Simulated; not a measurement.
# Cs2Ni2Br6, a composed functional: a self-consistent calculation at fixed positions

Program: an electronic-structure code (development build), plane waves with its own PAW datasets. The cell is strained, with displaced atoms. It was generated, and needn't be a real material.

## Input

Lengths are in Å, energies in eV and positions fractional. Keys for the starting density, mixing and convergence are left out.

```yaml
crystal:
  lattice:
    - [7.266694, 0.027339, 0.033972]
    - [-3.60967, 6.207008, -0.121131]
    - [0.028354, -0.100369, 6.054471]
  atoms:
    - { symbol: Cs, position: [0.335319, 0.66226, 0.73843] }
    - { symbol: Cs, position: [0.659637, 0.327769, 0.245245] }
    - { symbol: Ni, position: [0.002207, 0.997658, 0.002449] }
    - { symbol: Ni, position: [0.993521, 0.004586, 0.501086] }
    - { symbol: Br, position: [0.172786, 0.321621, 0.237667] }
    - { symbol: Br, position: [0.841112, 0.162657, 0.746232] }
    - { symbol: Br, position: [0.690068, 0.847909, 0.256507] }
    - { symbol: Br, position: [0.839123, 0.682615, 0.748145] }
    - { symbol: Br, position: [0.155405, 0.834243, 0.247786] }
    - { symbol: Br, position: [0.319498, 0.154494, 0.760277] }
kpoints:
  mp_grid: { grid: [3, 3, 3], shift: [0.5, 0.5, 0.0] }
magnetization:
  spin_polarized: false
scf:
  occupations: { method: fermi_dirac }
  lower_state_search: "off"
hamiltonian:
  pseudopotentials: { kind: paw }
  xc: { exchange: rpw86, correlation: pbe }
basis:
  ecutwfc: 420
```

## Result

- Free energy: -40100.3632 eV per cell, -4010.0363 eV per atom (its zero depends on the PAW datasets)
- Energy extrapolated to zero smearing: -40100.1824 eV per cell
- Valence electrons: 96
- k-points at the start of the run: 14
- Spin: not polarised

Electrons near each atom are the smooth valence density's integral over a sphere (radii in Å: Cs 1.40, Ni 1.38, Br 1.40). The spheres may overlap, only waves up to 11 Å⁻¹ are summed, and the values aren't ionic charges.

| Atom | Electrons |
|---|---|
| Cs 1 | 6.68 |
| Cs 2 | 6.68 |
| Ni 3 | 17.53 |
| Ni 4 | 17.50 |
| Br 5 | 6.13 |
| Br 6 | 6.13 |
| Br 7 | 6.15 |
| Br 8 | 6.13 |
| Br 9 | 6.12 |
| Br 10 | 6.12 |

Long-wave Fourier components of the smooth valence density, as the integral over the cell of the density times exp(-iG·r), in electrons:

| h k l | d, Å | Re | Im |
|---|---|---|---|
| 1 0 0 | 6.295 | 33.8 | 0.31 |
| 1 -1 0 | 6.253 | 34.5 | 0.46 |
| 0 1 0 | 6.218 | 34.2 | -0.38 |
| 0 0 1 | 6.052 | 0.17 | -0.14 |
| 0 1 -1 | 4.411 | 1.78 | -0.12 |
| 1 -1 1 | 4.404 | -1.60 | -2.58 |
| 1 0 -1 | 4.382 | -1.32 | -1.32 |
| 1 0 1 | 4.344 | 1.64 | -1.38 |
| 1 -1 -1 | 4.295 | 2.29 | -1.87 |
| 0 1 1 | 4.266 | -1.67 | -0.66 |
| 2 -1 0 | 3.633 | 29.7 | 0.85 |
| 1 1 0 | 3.613 | 29.8 | 1.40 |
| 1 -2 0 | 3.589 | 29.5 | 0.46 |
| 2 0 0 | 3.148 | 14.9 | 1.10 |

This state isn't known to be the ground state. Spin polarisation was switched off, and a magnetic state may lie much lower.
